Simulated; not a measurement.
# Lu4Ge3SiTe4, r2SCAN: a self-consistent calculation at fixed positions

Program: an electronic-structure code (development build), plane waves with its own PAW datasets. The cell is a crystal's, with a point defect. It was generated, and needn't be a real material.

## Input

Lengths are in Å, energies in eV and positions fractional. Keys for the starting density, mixing and convergence are left out.

```yaml
crystal:
  lattice:
    - [7.299175, -0.130985, -0.029762]
    - [-0.069745, 4.027237, -0.051735]
    - [-0.039118, -0.127703, 9.522432]
  atoms:
    - { symbol: Lu, position: [0.206515, 0.239255, 0.32966] }
    - { symbol: Lu, position: [0.287836, 0.744134, 0.850959] }
    - { symbol: Lu, position: [0.726479, 0.258244, 0.163616] }
    - { symbol: Lu, position: [0.774478, 0.763547, 0.660447] }
    - { symbol: Ge, position: [0.11219, 0.239633, 0.029309] }
    - { symbol: Si, position: [0.405368, 0.782331, 0.54248] }
    - { symbol: Ge, position: [0.582782, 0.239108, 0.449167] }
    - { symbol: Ge, position: [0.897814, 0.760227, 0.955733] }
    - { symbol: Te, position: [0.091984, 0.264729, 0.656645] }
    - { symbol: Te, position: [0.403268, 0.74256, 0.149475] }
    - { symbol: Te, position: [0.583431, 0.249399, 0.847785] }
    - { symbol: Te, position: [0.897605, 0.725997, 0.347397] }
kpoints:
  mp_grid: { grid: [3, 5, 2], shift: [0.5, 0.5, 0.0] }
magnetization:
  spin_polarized: false
scf:
  occupations: { method: fermi_dirac }
  lower_state_search: "off"
hamiltonian:
  pseudopotentials: { kind: paw }
  xc: r2scan
basis:
  ecutwfc: 500
```

## Result

- Free energy: -100511.3694 eV per cell, -8375.9475 eV per atom (its zero depends on the PAW datasets)
- Energy extrapolated to zero smearing: -100511.2632 eV per cell
- Valence electrons: 210
- k-points at the start of the run: 16
- Spin: not polarised

Electrons near each atom are the smooth valence density's integral over a sphere (radii in Å: Lu 1.40, Ge 1.40, Si 1.40, Te 1.40). The spheres may overlap, only waves up to 11 Å⁻¹ are summed, and the values aren't ionic charges.

| Atom | Electrons |
|---|---|
| Lu 1 | 22.85 |
| Lu 2 | 22.94 |
| Lu 3 | 22.90 |
| Lu 4 | 22.86 |
| Ge 5 | 12.99 |
| Si 6 | 3.19 |
| Ge 7 | 12.99 |
| Ge 8 | 12.92 |
| Te 9 | 14.24 |
| Te 10 | 14.29 |
| Te 11 | 14.30 |
| Te 12 | 14.33 |

Long-wave Fourier components of the smooth valence density, as its integral over the cell times exp(-iG·r), in electrons:

| h k l | d, Å | Re | Im |
|---|---|---|---|
| 0 0 1 | 9.520 | 12.8 | -3.63 |
| 1 0 0 | 7.296 | 6.56 | 4.72 |
| 1 0 -1 | 5.816 | -2.60 | -9.17 |
| 1 0 1 | 5.766 | -5.01 | -9.25 |
| 0 0 2 | 4.760 | -21.0 | 8.13 |
| 0 1 0 | 4.024 | 0.53 | -9.30 |
| 1 0 -2 | 4.003 | -30.9 | 5.05 |
| 1 0 2 | 3.970 | 39.2 | -3.02 |
| 0 1 -1 | 3.742 | 36.5 | 7.37 |
| 0 1 1 | 3.672 | -38.0 | 10.2 |
| 2 0 0 | 3.648 | -41.7 | -7.67 |
| 1 -1 0 | 3.578 | 6.80 | -4.38 |
| 1 1 0 | 3.472 | -8.10 | 4.55 |
| 2 0 -1 | 3.416 | -1.18 | 8.34 |

This state isn't known to be the ground state.
